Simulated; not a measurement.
# Tl16Ru8, a composed functional: a self-consistent calculation at fixed positions

Program: an electronic-structure code (development build), plane waves with its own PAW datasets. The cell is disordered. It was generated, and needn't be a real material.

## Input

Lengths are in Å, energies in eV and positions fractional. Keys for the starting density, mixing and convergence are left out.

```yaml
crystal:
  lattice:
    - [9.524426, 0.425848, 0.897445]
    - [0.953638, 6.187757, -0.483138]
    - [0.055785, 0.055344, 10.04598]
  atoms:
    - { symbol: Tl, position: [0.932102, 0.382599, 0.2421] }
    - { symbol: Tl, position: [0.440134, 0.313249, 0.273997] }
    - { symbol: Tl, position: [0.134688, 0.494828, 0.442726] }
    - { symbol: Tl, position: [0.667705, 0.314651, 0.930235] }
    - { symbol: Tl, position: [0.744155, 0.003924, 0.621023] }
    - { symbol: Tl, position: [0.222436, 0.057796, 0.24446] }
    - { symbol: Tl, position: [0.686709, 0.322838, 0.423356] }
    - { symbol: Tl, position: [0.463228, 0.105388, 0.792932] }
    - { symbol: Tl, position: [0.717877, 0.051396, 0.15874] }
    - { symbol: Tl, position: [0.286333, 0.769541, 0.80368] }
    - { symbol: Tl, position: [0.012492, 0.755062, 0.696718] }
    - { symbol: Tl, position: [0.576739, 0.90646, 0.401379] }
    - { symbol: Tl, position: [0.255988, 0.320967, 0.018739] }
    - { symbol: Tl, position: [0.153324, 0.306042, 0.752434] }
    - { symbol: Tl, position: [0.075474, 0.726597, 0.148927] }
    - { symbol: Tl, position: [0.017552, 0.031419, 0.943206] }
    - { symbol: Ru, position: [0.003948, 0.087831, 0.471183] }
    - { symbol: Ru, position: [0.659687, 0.789168, 0.917082] }
    - { symbol: Ru, position: [0.290795, 0.855449, 0.518136] }
    - { symbol: Ru, position: [0.576173, 0.664268, 0.651502] }
    - { symbol: Ru, position: [0.852784, 0.398194, 0.694355] }
    - { symbol: Ru, position: [0.923126, 0.50434, 0.965232] }
    - { symbol: Ru, position: [0.398457, 0.359303, 0.567161] }
    - { symbol: Ru, position: [0.45724, 0.699705, 0.134451] }
kpoints:
  mp_grid: { grid: [2, 3, 2], shift: [0.0, 0.0, 0.0] }
magnetization:
  spin_polarized: false
scf:
  occupations: { method: methfessel_paxton, width: 0.0468 }
  lower_state_search: "off"
hamiltonian:
  pseudopotentials: { kind: paw }
  xc: { exchange: { rpbe: 0.46, b88: 0.54 }, correlation: pbesol }
basis:
  ecutwfc: 420
```

## Result

- Free energy: -231017.7433 eV per cell, -9625.7393 eV per atom (its zero depends on the PAW datasets)
- Energy extrapolated to zero smearing: -231017.7431 eV per cell
- Valence electrons: 336
- k-points at the start of the run: 8
- Spin: not polarised

Electrons near each atom are the smooth valence density's integral over a sphere (radii in Å: Tl 1.40, Ru 1.40). The spheres may overlap, only waves up to 11 Å⁻¹ are summed, and the values aren't ionic charges.

| Atom | Electrons |
|---|---|
| Tl 1 | 11.35 |
| Tl 2 | 11.40 |
| Tl 3 | 11.32 |
| Tl 4 | 11.30 |
| Tl 5 | 11.39 |
| Tl 6 | 11.41 |
| Tl 7 | 11.40 |
| Tl 8 | 11.42 |
| Tl 9 | 11.35 |
| Tl 10 | 11.35 |
| Tl 11 | 11.38 |
| Tl 12 | 11.35 |
| Tl 13 | 11.37 |
| Tl 14 | 11.39 |
| Tl 15 | 11.37 |
| Tl 16 | 11.38 |
| Ru 17 | 14.76 |
| Ru 18 | 14.72 |
| Ru 19 | 14.69 |
| Ru 20 | 14.77 |
| Ru 21 | 14.78 |
| Ru 22 | 14.84 |
| Ru 23 | 14.81 |
| Ru 24 | 14.66 |

Long-wave Fourier components of the smooth valence density, as its integral over the cell times exp(-iG·r), in electrons:

| h k l | d, Å | Re | Im |
|---|---|---|---|
| 0 0 1 | 9.955 | -9.83 | 21.3 |
| 1 0 0 | 9.344 | -2.23 | -2.71 |
| 1 0 1 | 7.241 | -1.05 | 12.8 |
| 1 0 -1 | 6.452 | 22.5 | 8.95 |
| 0 1 0 | 6.142 | -2.70 | -11.6 |
| 1 1 0 | 5.668 | -2.67 | -15.0 |
| 0 1 -1 | 5.455 | 3.45 | 17.6 |
| 0 1 1 | 5.026 | -21.2 | 2.17 |
| 0 0 2 | 4.977 | 6.39 | -10.9 |
| 1 1 -1 | 4.957 | -27.7 | 5.40 |
| 1 1 1 | 4.895 | -12.1 | -12.3 |
| 1 -1 0 | 4.725 | -15.3 | 12.6 |
| 2 0 0 | 4.672 | 12.1 | -12.8 |
| 1 0 2 | 4.619 | 0.36 | 8.73 |

This state isn't known to be the ground state.
